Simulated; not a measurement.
# Fe2O6Ba2, r2SCAN +U: a self-consistent calculation at fixed positions

Program: an electronic-structure code (development build), plane waves with its own PAW datasets. The cell matches entry 4124844 of the Crystallography Open Database, at 1.029 times its volume per atom.

## Input

Lengths are in Å, energies in eV and positions fractional. Keys for the starting density, mixing and convergence are left out.

```yaml
crystal:
  lattice:
    - [4.05818477, 4.05818477, 0.0]
    - [0.0, 4.05818477, 4.05818477]
    - [4.05818477, 0.0, 4.05818477]
  atoms:
    - { symbol: Fe, position: [0.25, 0.25, 0.25], spin: 4.0 }
    - { symbol: Fe, position: [0.75, 0.75, 0.75], spin: 4.0 }
    - { symbol: O, position: [0.0, 0.5, 0.5], spin: 0.0 }
    - { symbol: O, position: [0.5, 0.0, 0.0], spin: 0.0 }
    - { symbol: O, position: [0.0, 0.5, 0.0], spin: 0.0 }
    - { symbol: O, position: [0.5, 0.0, 0.5], spin: 0.0 }
    - { symbol: O, position: [0.0, 0.0, 0.5], spin: 0.0 }
    - { symbol: O, position: [0.5, 0.5, 0.0], spin: 0.0 }
    - { symbol: Ba, position: [0.0, 0.0, 0.0], spin: 0.0 }
    - { symbol: Ba, position: [0.5, 0.5, 0.5], spin: 0.0 }
kpoints:
  mp_grid: { grid: [4, 4, 4], shift: [0.0, 0.0, 0.0] }
magnetization:
  spin_polarized: true
scf:
  occupations: { method: fermi_dirac }
hamiltonian:
  pseudopotentials: { kind: paw }
  xc: r2scan
  hubbard:
    projectors: all-electron-ortho-atomic
    sites: [{ species: Fe, l: d, u_eff: 4.9 }]
basis:
  ecutwfc: 500
```

## Result

- Free energy: -24313.5217 eV per cell, -2431.3522 eV per atom (its zero depends on the PAW datasets)
- Energy extrapolated to zero smearing: -24313.4461 eV per cell
- Valence electrons: 88
- k-points at the start of the run: 8
- Spin: collinear
- Total spin moment of the cell: about 8.7 μB

Electrons near each atom are the smooth valence density's integral over a sphere (radii in Å: Fe 1.40, O 0.95, Ba 1.40). The spheres may overlap, only waves up to 11 Å⁻¹ are summed, and the values aren't ionic charges. The spin moments are the program's own, from other spheres that don't overlap.

| Atom | Electrons | Spin moment, μB |
|---|---|---|
| Fe 1 | 15.59 | 3.93 |
| Fe 2 | 15.59 | 3.93 |
| O 3 | 5.65 | 0.04 |
| O 4 | 5.65 | 0.04 |
| O 5 | 5.65 | 0.04 |
| O 6 | 5.65 | 0.04 |
| O 7 | 5.65 | 0.04 |
| O 8 | 5.65 | 0.04 |
| Ba 9 | 7.41 | 0.00 |
| Ba 10 | 7.41 | 0.00 |

Long-wave Fourier components of the smooth valence density, as its integral over the cell times exp(-iG·r), in electrons:

| h k l | d, Å | Re | Im |
|---|---|---|---|
| 0 1 1 | 4.058 | -25.1 | 0.00 |
| 1 0 1 | 4.058 | -25.1 | 0.00 |
| 1 1 0 | 4.058 | -25.1 | 0.00 |
| 0 1 -1 | 2.870 | 19.0 | 0.00 |
| 1 0 -1 | 2.870 | 19.0 | 0.00 |
| 1 1 2 | 2.870 | 19.0 | 0.00 |
| 1 2 1 | 2.870 | 19.0 | 0.00 |
| 1 -1 0 | 2.870 | 19.0 | 0.00 |
| 2 1 1 | 2.870 | 19.0 | 0.00 |
| 0 0 2 | 2.343 | 6.85 | 0.00 |
| 0 2 0 | 2.343 | 6.85 | 0.00 |
| 2 0 0 | 2.343 | 6.85 | 0.00 |
| 2 2 2 | 2.343 | 6.85 | 0.00 |
| 0 2 2 | 2.029 | 37.3 | 0.00 |

This state isn't known to be the ground state.
